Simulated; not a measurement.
# Er2Rh4Ge4, PBE: a self-consistent calculation at fixed positions

Program: an electronic-structure code (development build), plane waves with its own PAW datasets. The cell is a slab in vacuum. It was generated, and needn't be a real material.

## Input

Lengths are in Å, energies in eV and positions fractional. Keys for the starting density, mixing and convergence are left out.

```yaml
crystal:
  lattice:
    - [4.168293, 0.0, 0.0]
    - [2.211807, -5.499455, 0.0]
    - [0.0, 0.0, 16.809308]
  atoms:
    - { symbol: Er, position: [0.92883, 0.114847, 0.042135], spin: 3.0 }
    - { symbol: Er, position: [0.856809, 0.379012, 0.257119], spin: 3.0 }
    - { symbol: Rh, position: [0.719591, 0.616788, 0.084091], spin: 1.0 }
    - { symbol: Rh, position: [0.685929, 0.922763, 0.303667], spin: 1.0 }
    - { symbol: Rh, position: [0.207665, 0.753068, 0.195486], spin: 1.0 }
    - { symbol: Rh, position: [0.012559, 0.064785, 0.387596], spin: 1.0 }
    - { symbol: Ge, position: [0.305858, 0.413105, 0.103388] }
    - { symbol: Ge, position: [0.201532, 0.675244, 0.322298] }
    - { symbol: Ge, position: [0.520775, 0.034423, 0.172782] }
    - { symbol: Ge, position: [0.454549, 0.311679, 0.378211] }
kpoints:
  mp_grid: { grid: [5, 4, 1], shift: [0.5, 0.0, 0.0] }
magnetization:
  spin_polarized: true
scf:
  occupations: { method: cold, width: 0.03 }
hamiltonian:
  pseudopotentials: { kind: paw }
  xc: pbe
basis:
  ecutwfc: 420
```

## Result

- Free energy: -66965.7311 eV per cell, -6696.5731 eV per atom (its zero depends on the PAW datasets)
- Energy extrapolated to zero smearing: -66965.7310 eV per cell
- Valence electrons: 168
- k-points at the start of the run: 11
- Spin: collinear
- Total spin moment of the cell: about 5.1 μB

Electrons near each atom are the smooth valence density's integral over a sphere (radii in Å: Er 1.40, Rh 1.40, Ge 1.40). The spheres may overlap, only waves up to 11 Å⁻¹ are summed, and the values aren't ionic charges. The spin moments are the program's own, from other spheres that don't overlap.

| Atom | Electrons | Spin moment, μB |
|---|---|---|
| Er 1 | 19.95 | 2.44 |
| Er 2 | 20.04 | 2.60 |
| Rh 3 | 16.34 | -0.01 |
| Rh 4 | 16.84 | 0.00 |
| Rh 5 | 16.59 | -0.01 |
| Rh 6 | 16.53 | 0.03 |
| Ge 7 | 13.48 | 0.00 |
| Ge 8 | 14.12 | 0.00 |
| Ge 9 | 13.35 | -0.01 |
| Ge 10 | 13.43 | 0.00 |

Long-wave Fourier components of the smooth valence density, as its integral over the cell times exp(-iG·r), in electrons:

| h k l | d, Å | Re | Im |
|---|---|---|---|
| 0 0 1 | 16.809 | 23.0 | -121 |
| 0 0 2 | 8.405 | -28.7 | -6.99 |
| 0 0 3 | 5.603 | 26.6 | -23.5 |
| 0 1 0 | 5.500 | 7.33 | -9.29 |
| 0 1 1 | 5.227 | -5.75 | -0.56 |
| 0 1 -1 | 5.227 | -7.53 | 3.06 |
| 0 1 2 | 4.602 | 13.3 | -4.42 |
| 0 1 -2 | 4.602 | -2.49 | -29.5 |
| 0 0 4 | 4.202 | -16.3 | -31.0 |
| 1 1 0 | 3.927 | 21.3 | 6.26 |
| 0 1 3 | 3.925 | -8.96 | -14.1 |
| 0 1 -3 | 3.925 | 24.9 | -7.35 |
| 1 0 0 | 3.867 | 12.1 | 8.96 |
| 1 1 1 | 3.824 | 5.37 | -20.4 |

This state isn't known to be the ground state. An open f shell has many self-consistent states, and a run often ends in a higher one.
